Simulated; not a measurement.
# K2Cl2, PBE: a self-consistent calculation at fixed positions

Program: an electronic-structure code (development build), plane waves with its own PAW datasets. The cell is a known structure type with other elements put in, at an estimated volume, with no exact symmetry. It was generated, and needn't be a real material.

## Input

Lengths are in Å, energies in eV and positions fractional. Keys for the starting density, mixing and convergence are left out.

```yaml
crystal:
  lattice:
    - [-3.27209643, 0.01087615, 3.28329783]
    - [3.2700864, 0.00318312, 3.28128781]
    - [-0.00769303, 6.55300048, 0.01405927]
  atoms:
    - { symbol: K, position: [0.993216, 0.028472, 0.995779] }
    - { symbol: K, position: [0.475253, 0.44169, 0.50714] }
    - { symbol: Cl, position: [0.051995, 0.044355, 0.496593] }
    - { symbol: Cl, position: [0.456982, 0.544185, 0.989843] }
kpoints:
  mp_grid: { grid: [4, 4, 3], shift: [0.5, 0.5, 0.5] }
magnetization:
  spin_polarized: false
scf:
  occupations: { method: methfessel_paxton, width: 0.282 }
  lower_state_search: "off"
hamiltonian:
  pseudopotentials: { kind: paw }
  xc: pbe
basis:
  ecutwfc: 420
```

## Result

- Free energy: -5242.1673 eV per cell, -1310.5418 eV per atom (its zero depends on the PAW datasets)
- Energy extrapolated to zero smearing: -5242.1673 eV per cell
- Valence electrons: 32
- k-points at the start of the run: 24
- Spin: not polarised

Electrons near each atom are the smooth valence density's integral over a sphere (radii in Å: K 1.40, Cl 1.28). The spheres may overlap, only waves up to 11 Å⁻¹ are summed, and the values aren't ionic charges.

| Atom | Electrons |
|---|---|
| K 1 | 7.80 |
| K 2 | 7.85 |
| Cl 3 | 6.23 |
| Cl 4 | 6.21 |

Long-wave Fourier components of the smooth valence density, as its integral over the cell times exp(-iG·r), in electrons:

| h k l | d, Å | Re | Im |
|---|---|---|---|
| 0 0 1 | 6.553 | -0.01 | 0.81 |
| 1 0 0 | 4.635 | -0.02 | -3.99 |
| 0 1 0 | 4.633 | 0.32 | -3.61 |
| 1 0 1 | 3.793 | 3.09 | 0.95 |
| 0 1 1 | 3.785 | 2.55 | 3.19 |
| 0 1 -1 | 3.780 | 2.53 | 4.15 |
| 1 0 -1 | 3.776 | 2.93 | 1.93 |
| 1 1 0 | 3.282 | 17.5 | -0.37 |
| 0 0 2 | 3.276 | 18.9 | 0.49 |
| 1 -1 0 | 3.271 | 18.1 | 1.96 |
| 1 1 1 | 2.940 | 1.09 | -0.70 |
| 1 1 -1 | 2.930 | 1.35 | -1.67 |
| 1 -1 1 | 2.929 | -0.63 | 4.53 |
| 1 -1 -1 | 2.924 | -0.43 | 3.59 |

This state isn't known to be the ground state.
